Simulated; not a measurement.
# S2, r2SCAN: a self-consistent calculation at fixed positions

Program: an electronic-structure code (development build), plane waves with its own PAW datasets. The system is an isolated atom, molecule or cluster in a periodic box.

## Input

Lengths are in Å, energies in eV and positions fractional. Keys for the starting density, mixing and convergence are left out.

```yaml
crystal:
  lattice:
    - [10.45909, 0.0, 0.0]
    - [0.0, 12.499865, 0.0]
    - [0.0, 0.0, 11.317708]
  atoms:
    - { symbol: S, position: [0.908062, 0.84988, 0.821872] }
    - { symbol: S, position: [0.810729, 0.660499, 0.843642] }
kpoints:
  mp_grid: { grid: [1, 1, 1], shift: [0.0, 0.0, 0.0] }
magnetization:
  spin_polarized: false
scf:
  occupations: { method: fermi_dirac }
  lower_state_search: "off"
hamiltonian:
  pseudopotentials: { kind: paw }
  xc: r2scan
basis:
  ecutwfc: 500
```

## Result

- Free energy: -1807.1337 eV per cell, -903.5668 eV per atom (its zero depends on the PAW datasets)
- Energy extrapolated to zero smearing: -1806.9950 eV per cell
- Valence electrons: 12
- k-points at the start of the run: 1
- Spin: not polarised

Electrons near each atom are the smooth valence density's integral over a sphere (radii in Å: S 1.32). The spheres may overlap, only waves up to 11 Å⁻¹ are summed, and the values aren't ionic charges.

| Atom | Electrons |
|---|---|
| S 1 | 4.73 |
| S 2 | 4.73 |

Long-wave Fourier components of the smooth valence density, as its integral over the cell times exp(-iG·r), in electrons:

| h k l | d, Å | Re | Im |
|---|---|---|---|
| 0 1 0 | 12.500 | 0.31 | 9.49 |
| 0 0 1 | 11.318 | 5.57 | 9.72 |
| 1 0 0 | 10.459 | 6.73 | 8.20 |
| 0 1 1 | 8.390 | -7.88 | 4.86 |
| 0 1 -1 | 8.390 | 7.48 | 3.97 |
| 1 1 0 | 8.021 | -5.02 | 4.40 |
| 1 -1 0 | 8.021 | 8.01 | -6.15 |
| 1 0 1 | 7.681 | -3.59 | 9.45 |
| 1 0 -1 | 7.681 | 9.57 | -1.62 |
| 1 1 1 | 6.544 | -6.38 | -2.19 |
| 1 1 -1 | 6.544 | 1.14 | 5.60 |
| 1 -1 1 | 6.544 | 8.53 | 3.57 |
| 1 -1 -1 | 6.544 | -1.29 | -9.53 |
| 0 2 0 | 6.250 | -3.75 | 0.24 |

This state isn't known to be the ground state.
